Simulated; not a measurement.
# CdHgO2, PBE: a self-consistent calculation at fixed positions

Program: an electronic-structure code (development build), plane waves with its own PAW datasets. The cell is strained, with displaced atoms. It was generated, and needn't be a real material.

## Input

Lengths are in Å, energies in eV and positions fractional. Keys for the starting density, mixing and convergence are left out.

```yaml
crystal:
  lattice:
    - [3.03142, 1.720125, -0.025561]
    - [3.040763, -1.736181, -0.051539]
    - [0.208582, -0.044558, -5.843369]
  atoms:
    - { symbol: Cd, position: [0.995487, 0.004271, 0.012463] }
    - { symbol: Hg, position: [0.485879, 0.514763, 0.512851] }
    - { symbol: O, position: [0.348506, 0.335385, 0.192846] }
    - { symbol: O, position: [0.643384, 0.726319, 0.785763] }
kpoints:
  mp_grid: { grid: [6, 6, 3], shift: [0.5, 0.5, 0.5] }
magnetization:
  spin_polarized: false
scf:
  occupations: { method: fermi_dirac }
  lower_state_search: "off"
hamiltonian:
  pseudopotentials: { kind: paw }
  xc: pbe
basis:
  ecutwfc: 420
```

## Result

- Free energy: -23200.3635 eV per cell, -5800.0909 eV per atom (its zero depends on the PAW datasets)
- Energy extrapolated to zero smearing: -23200.3628 eV per cell
- Valence electrons: 52
- k-points at the start of the run: 54
- Spin: not polarised

Electrons near each atom are the smooth valence density's integral over a sphere (radii in Å: Cd 1.40, Hg 1.40, O 0.95). The spheres may overlap, only waves up to 11 Å⁻¹ are summed, and the values aren't ionic charges.

| Atom | Electrons |
|---|---|
| Cd 1 | 18.71 |
| Hg 2 | 18.65 |
| O 3 | 5.58 |
| O 4 | 5.58 |

Long-wave Fourier components of the smooth valence density, as its integral over the cell times exp(-iG·r), in electrons:

| h k l | d, Å | Re | Im |
|---|---|---|---|
| 0 0 1 | 5.840 | 3.58 | 0.23 |
| 1 1 0 | 3.033 | 21.2 | 0.79 |
| 0 1 0 | 3.009 | -1.89 | 1.36 |
| 1 0 0 | 2.997 | -4.29 | -0.86 |
| 0 0 2 | 2.920 | 17.8 | -5.01 |
| 1 1 1 | 2.746 | 6.46 | -0.55 |
| 0 1 1 | 2.716 | 15.5 | -2.24 |
| 1 0 1 | 2.678 | 16.0 | -1.24 |
| 1 0 -1 | 2.655 | 28.1 | 2.98 |
| 1 1 -1 | 2.640 | -6.28 | 1.94 |
| 0 1 -1 | 2.635 | 29.6 | -1.19 |
| 1 1 2 | 2.156 | 25.0 | -3.24 |
| 0 1 2 | 2.135 | -0.08 | 0.44 |
| 1 0 2 | 2.103 | 1.72 | -0.59 |

This state isn't known to be the ground state.
